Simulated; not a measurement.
# Hf8Ca4, r2SCAN: a self-consistent calculation at fixed positions

Program: an electronic-structure code (development build), plane waves with its own PAW datasets. The cell is a known structure type with other elements put in, at an estimated volume. It was generated, and needn't be a real material.

## Input

Lengths are in Å, energies in eV and positions fractional. Keys for the starting density, mixing and convergence are left out.

```yaml
crystal:
  lattice:
    - [3.230322, 5.595078, 0.0]
    - [-3.230322, 5.595078, 0.0]
    - [0.0, 0.0, 10.480671]
  atoms:
    - { symbol: Hf, position: [0.0, 0.0, 0.0] }
    - { symbol: Hf, position: [0.0, 0.0, 0.5] }
    - { symbol: Hf, position: [0.83119, 0.83119, 0.25] }
    - { symbol: Hf, position: [0.16881, 0.66238, 0.75] }
    - { symbol: Hf, position: [0.33762, 0.83119, 0.25] }
    - { symbol: Hf, position: [0.16881, 0.16881, 0.75] }
    - { symbol: Hf, position: [0.83119, 0.33762, 0.25] }
    - { symbol: Hf, position: [0.66238, 0.16881, 0.75] }
    - { symbol: Ca, position: [0.3333, 0.3334, 0.06193] }
    - { symbol: Ca, position: [0.6666, 0.6667, 0.56193] }
    - { symbol: Ca, position: [0.3333, 0.3334, 0.43807] }
    - { symbol: Ca, position: [0.6667, 0.6667, 0.93807] }
kpoints:
  mp_grid: { grid: [3, 3, 2], shift: [0.0, 0.0, 0.0] }
magnetization:
  spin_polarized: false
scf:
  occupations: { method: fermi_dirac }
  lower_state_search: "off"
hamiltonian:
  pseudopotentials: { kind: paw }
  xc: r2scan
basis:
  ecutwfc: 500
```

## Result

- Free energy: -133144.1122 eV per cell, -11095.3427 eV per atom (its zero depends on the PAW datasets)
- Energy extrapolated to zero smearing: -133143.7428 eV per cell
- Valence electrons: 248
- k-points at the start of the run: 8
- Spin: not polarised

Electrons near each atom are the smooth valence density's integral over a sphere (radii in Å: Hf 1.40, Ca 1.40). The spheres may overlap, only waves up to 11 Å⁻¹ are summed, and the values aren't ionic charges.

| Atom | Electrons |
|---|---|
| Hf 1 | 23.76 |
| Hf 2 | 23.76 |
| Hf 3 | 23.76 |
| Hf 4 | 23.76 |
| Hf 5 | 23.76 |
| Hf 6 | 23.76 |
| Hf 7 | 23.76 |
| Hf 8 | 23.76 |
| Ca 9 | 8.31 |
| Ca 10 | 8.31 |
| Ca 11 | 8.31 |
| Ca 12 | 8.31 |

Long-wave Fourier components of the smooth valence density, as its integral over the cell times exp(-iG·r), in electrons:

| h k l | d, Å | Re | Im |
|---|---|---|---|
| 0 1 0 | 5.595 | 50.0 | 0.01 |
| 1 0 0 | 5.595 | 50.0 | 0.00 |
| 1 1 0 | 5.595 | 50.0 | 0.00 |
| 0 0 2 | 5.240 | -66.9 | 0.00 |
| 0 1 1 | 4.936 | 29.1 | 0.00 |
| 0 1 -1 | 4.936 | -29.1 | 0.00 |
| 1 0 1 | 4.936 | 29.1 | 0.00 |
| 1 0 -1 | 4.936 | -29.1 | 0.00 |
| 1 1 1 | 4.936 | -29.1 | 0.00 |
| 1 1 -1 | 4.936 | 29.1 | 0.00 |
| 0 1 2 | 3.825 | 12.1 | 0.00 |
| 0 1 -2 | 3.825 | 12.1 | 0.00 |
| 1 0 2 | 3.825 | 12.1 | 0.00 |
| 1 0 -2 | 3.825 | 12.1 | 0.00 |

This state isn't known to be the ground state.
